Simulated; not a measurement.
# Ag4S4C4N4, PBE: a self-consistent calculation at fixed positions

Program: an electronic-structure code (development build), plane waves with its own PAW datasets. The cell is strained, with displaced atoms. It was generated, and needn't be a real material.

## Input

Lengths are in Å, energies in eV and positions fractional. Keys for the starting density, mixing and convergence are left out.

```yaml
crystal:
  lattice:
    - [4.379551, 3.978947, 0.018022]
    - [4.374962, -3.973902, -0.008909]
    - [0.525983, -0.027268, -8.106435]
  atoms:
    - { symbol: Ag, position: [0.457526, 0.760683, 0.898355] }
    - { symbol: Ag, position: [0.246314, 0.536181, 0.593011] }
    - { symbol: Ag, position: [0.541897, 0.255386, 0.082495] }
    - { symbol: Ag, position: [0.756601, 0.435939, 0.401863] }
    - { symbol: S, position: [0.699848, 0.768542, 0.195525] }
    - { symbol: S, position: [0.236444, 0.298499, 0.30777] }
    - { symbol: S, position: [0.308907, 0.231353, 0.809151] }
    - { symbol: S, position: [0.774408, 0.699238, 0.69199] }
    - { symbol: C, position: [0.960107, 0.752695, 0.105026] }
    - { symbol: C, position: [0.264135, 0.030159, 0.380006] }
    - { symbol: C, position: [0.052079, 0.246982, 0.903676] }
    - { symbol: C, position: [0.759278, 0.966404, 0.610938] }
    - { symbol: "N", position: [0.141073, 0.737165, 0.054801] }
    - { symbol: "N", position: [0.247052, 0.862761, 0.446139] }
    - { symbol: "N", position: [0.855347, 0.266928, 0.947483] }
    - { symbol: "N", position: [0.720711, 0.161761, 0.533875] }
kpoints:
  mp_grid: { grid: [3, 3, 3], shift: [0.5, 0.0, 0.5] }
magnetization:
  spin_polarized: false
scf:
  occupations: { method: fermi_dirac }
  lower_state_search: "off"
hamiltonian:
  pseudopotentials: { kind: paw }
  xc: pbe
basis:
  ecutwfc: 420
```

## Result

- Free energy: -36504.6074 eV per cell, -2281.5380 eV per atom (its zero depends on the PAW datasets)
- Energy extrapolated to zero smearing: -36504.6074 eV per cell
- Valence electrons: 136
- k-points at the start of the run: 14
- Spin: not polarised

Electrons near each atom are the smooth valence density's integral over a sphere (radii in Å: Ag 1.40, S 1.32, C 1.06, N 1.02). The spheres may overlap, only waves up to 11 Å⁻¹ are summed, and the values aren't ionic charges.

| Atom | Electrons |
|---|---|
| Ag 1 | 17.96 |
| Ag 2 | 17.97 |
| Ag 3 | 18.03 |
| Ag 4 | 18.19 |
| S 5 | 5.61 |
| S 6 | 5.65 |
| S 7 | 5.65 |
| S 8 | 5.60 |
| C 9 | 4.98 |
| C 10 | 5.07 |
| C 11 | 4.70 |
| C 12 | 4.37 |
| N 13 | 5.42 |
| N 14 | 5.46 |
| N 15 | 5.26 |
| N 16 | 5.14 |

Long-wave Fourier components of the smooth valence density, as its integral over the cell times exp(-iG·r), in electrons:

| h k l | d, Å | Re | Im |
|---|---|---|---|
| 0 0 1 | 8.107 | 0.59 | 0.28 |
| 1 0 0 | 5.886 | -22.2 | -0.28 |
| 0 1 0 | 5.877 | -21.9 | -3.18 |
| 0 1 1 | 4.870 | 1.32 | 1.38 |
| 1 0 1 | 4.851 | -2.68 | -1.62 |
| 1 0 -1 | 4.679 | -31.7 | 1.89 |
| 0 1 -1 | 4.653 | 31.3 | 1.10 |
| 1 1 0 | 4.368 | 9.88 | 1.03 |
| 0 0 2 | 4.053 | 27.0 | 2.67 |
| 1 -1 0 | 3.976 | -15.5 | -1.44 |
| 1 1 1 | 3.952 | -1.81 | -2.53 |
| 1 1 -1 | 3.747 | -0.69 | 1.42 |
| 1 -1 -1 | 3.580 | 35.1 | -2.04 |
| 1 -1 1 | 3.561 | -31.1 | -0.64 |

This state isn't known to be the ground state.
